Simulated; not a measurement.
# Zr4O4Se4, a composed functional: a self-consistent calculation at fixed positions

Program: an electronic-structure code (development build), plane waves with its own PAW datasets. The cell is a known structure type with other elements put in, then strained and with its atoms displaced. It was generated, and needn't be a real material.

## Input

Lengths are in Å, energies in eV and positions fractional. Keys for the starting density, mixing and convergence are left out.

```yaml
crystal:
  lattice:
    - [5.953947, 0.07759, 0.012731]
    - [0.07759, 5.84676, -0.041508]
    - [0.012731, -0.041508, 5.90188]
  atoms:
    - { symbol: Zr, position: [0.312089, 0.289514, 0.29544] }
    - { symbol: Zr, position: [0.190921, 0.695895, 0.809538] }
    - { symbol: Zr, position: [0.826523, 0.177028, 0.659793] }
    - { symbol: Zr, position: [0.685022, 0.814307, 0.192751] }
    - { symbol: O, position: [0.928937, 0.926588, 0.9154] }
    - { symbol: O, position: [0.561031, 0.044864, 0.41559] }
    - { symbol: O, position: [0.42783, 0.581327, 0.050637] }
    - { symbol: O, position: [0.092558, 0.367422, 0.585819] }
    - { symbol: Se, position: [0.581168, 0.59223, 0.581808] }
    - { symbol: Se, position: [0.910618, 0.462484, 0.05402] }
    - { symbol: Se, position: [0.041339, 0.951352, 0.409765] }
    - { symbol: Se, position: [0.419926, 0.085991, 0.932432] }
kpoints:
  mp_grid: { grid: [3, 3, 3], shift: [0.0, 0.0, 0.5] }
magnetization:
  spin_polarized: false
scf:
  occupations: { method: fermi_dirac, width: 0.0664 }
  lower_state_search: "off"
hamiltonian:
  pseudopotentials: { kind: paw }
  xc: { exchange: r2scan, correlation: pbesol }
basis:
  ecutwfc: 500
```

## Result

- Free energy: -41042.5485 eV per cell, -3420.2124 eV per atom (its zero depends on the PAW datasets)
- Energy extrapolated to zero smearing: -41042.5485 eV per cell
- Valence electrons: 136
- k-points at the start of the run: 14
- Spin: not polarised

Electrons near each atom are the smooth valence density's integral over a sphere (radii in Å: Zr 1.40, O 0.95, Se 1.40). The spheres may overlap, only waves up to 11 Å⁻¹ are summed, and the values aren't ionic charges.

| Atom | Electrons |
|---|---|
| Zr 1 | 9.88 |
| Zr 2 | 9.93 |
| Zr 3 | 10.15 |
| Zr 4 | 10.14 |
| O 5 | 5.74 |
| O 6 | 5.80 |
| O 7 | 5.71 |
| O 8 | 5.77 |
| Se 9 | 15.25 |
| Se 10 | 15.35 |
| Se 11 | 15.54 |
| Se 12 | 15.36 |

Long-wave Fourier components of the smooth valence density, as its integral over the cell times exp(-iG·r), in electrons:

| h k l | d, Å | Re | Im |
|---|---|---|---|
| 1 0 0 | 5.952 | 0.88 | 2.57 |
| 0 0 1 | 5.901 | 1.65 | 0.48 |
| 0 1 0 | 5.845 | 4.18 | 0.94 |
| 1 1 0 | 4.226 | -4.21 | -4.49 |
| 1 0 1 | 4.200 | -0.54 | -3.83 |
| 0 1 -1 | 4.183 | -5.36 | 6.04 |
| 1 0 -1 | 4.181 | -3.16 | -2.59 |
| 0 1 1 | 4.124 | -5.69 | -2.58 |
| 1 -1 0 | 4.117 | 7.98 | -0.86 |
| 1 1 -1 | 3.448 | -24.0 | -12.4 |
| 1 1 1 | 3.425 | -19.1 | 18.6 |
| 1 -1 1 | 3.397 | -26.2 | -24.7 |
| 1 -1 -1 | 3.356 | -21.0 | 4.34 |
| 2 0 0 | 2.976 | 21.0 | 4.94 |

This state isn't known to be the ground state.
